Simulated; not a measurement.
# Re2Bi4, PBE: a self-consistent calculation at fixed positions

Program: an electronic-structure code (development build), plane waves with its own PAW datasets. The cell is a known structure type with other elements put in, then strained and with its atoms displaced. It was generated, and needn't be a real material.

## Input

Lengths are in Å, energies in eV and positions fractional. Keys for the starting density, mixing and convergence are left out.

```yaml
crystal:
  lattice:
    - [5.935127, -0.226983, -0.220457]
    - [-0.262115, 7.293862, 0.125523]
    - [-0.120846, 0.059584, 3.398732]
  atoms:
    - { symbol: Re, position: [0.971703, 0.989803, 0.001542] }
    - { symbol: Re, position: [0.48735, 0.483613, 0.513431] }
    - { symbol: Bi, position: [0.180045, 0.364587, 0.998914] }
    - { symbol: Bi, position: [0.836758, 0.634403, 0.945597] }
    - { symbol: Bi, position: [0.65174, 0.136585, 0.572127] }
    - { symbol: Bi, position: [0.314518, 0.836947, 0.455339] }
kpoints:
  mp_grid: { grid: [3, 3, 5], shift: [0.0, 0.5, 0.0] }
magnetization:
  spin_polarized: false
scf:
  occupations: { method: fermi_dirac }
  lower_state_search: "off"
hamiltonian:
  pseudopotentials: { kind: paw }
  xc: pbe
basis:
  ecutwfc: 420
```

## Result

- Free energy: -71316.8866 eV per cell, -11886.1478 eV per atom (its zero depends on the PAW datasets)
- Energy extrapolated to zero smearing: -71316.7901 eV per cell
- Valence electrons: 90
- k-points at the start of the run: 23
- Spin: not polarised

Electrons near each atom are the smooth valence density's integral over a sphere (radii in Å: Re 1.40, Bi 1.40). The spheres may overlap, only waves up to 11 Å⁻¹ are summed, and the values aren't ionic charges.

| Atom | Electrons |
|---|---|
| Re 1 | 13.56 |
| Re 2 | 13.74 |
| Bi 3 | 13.11 |
| Bi 4 | 13.03 |
| Bi 5 | 13.02 |
| Bi 6 | 12.94 |

Long-wave Fourier components of the smooth valence density, as its integral over the cell times exp(-iG·r), in electrons:

| h k l | d, Å | Re | Im |
|---|---|---|---|
| 0 1 0 | 7.276 | -1.94 | 0.69 |
| 1 0 0 | 5.912 | -0.54 | -0.66 |
| 1 -1 0 | 4.760 | 8.77 | 0.13 |
| 1 1 0 | 4.434 | 9.78 | 7.50 |
| 0 2 0 | 3.638 | 11.4 | 2.37 |
| 0 0 1 | 3.391 | 0.72 | 5.21 |
| 1 -2 0 | 3.203 | -27.1 | 3.12 |
| 0 1 1 | 3.110 | 0.33 | -1.57 |
| 0 1 -1 | 3.038 | -4.99 | 1.38 |
| 1 0 -1 | 3.035 | 38.2 | 3.13 |
| 1 2 0 | 3.003 | 27.6 | 3.70 |
| 2 0 0 | 2.956 | -0.98 | 3.32 |
| 1 -1 -1 | 2.868 | 17.1 | 1.39 |
| 1 0 1 | 2.855 | 22.4 | 1.94 |

This state isn't known to be the ground state.
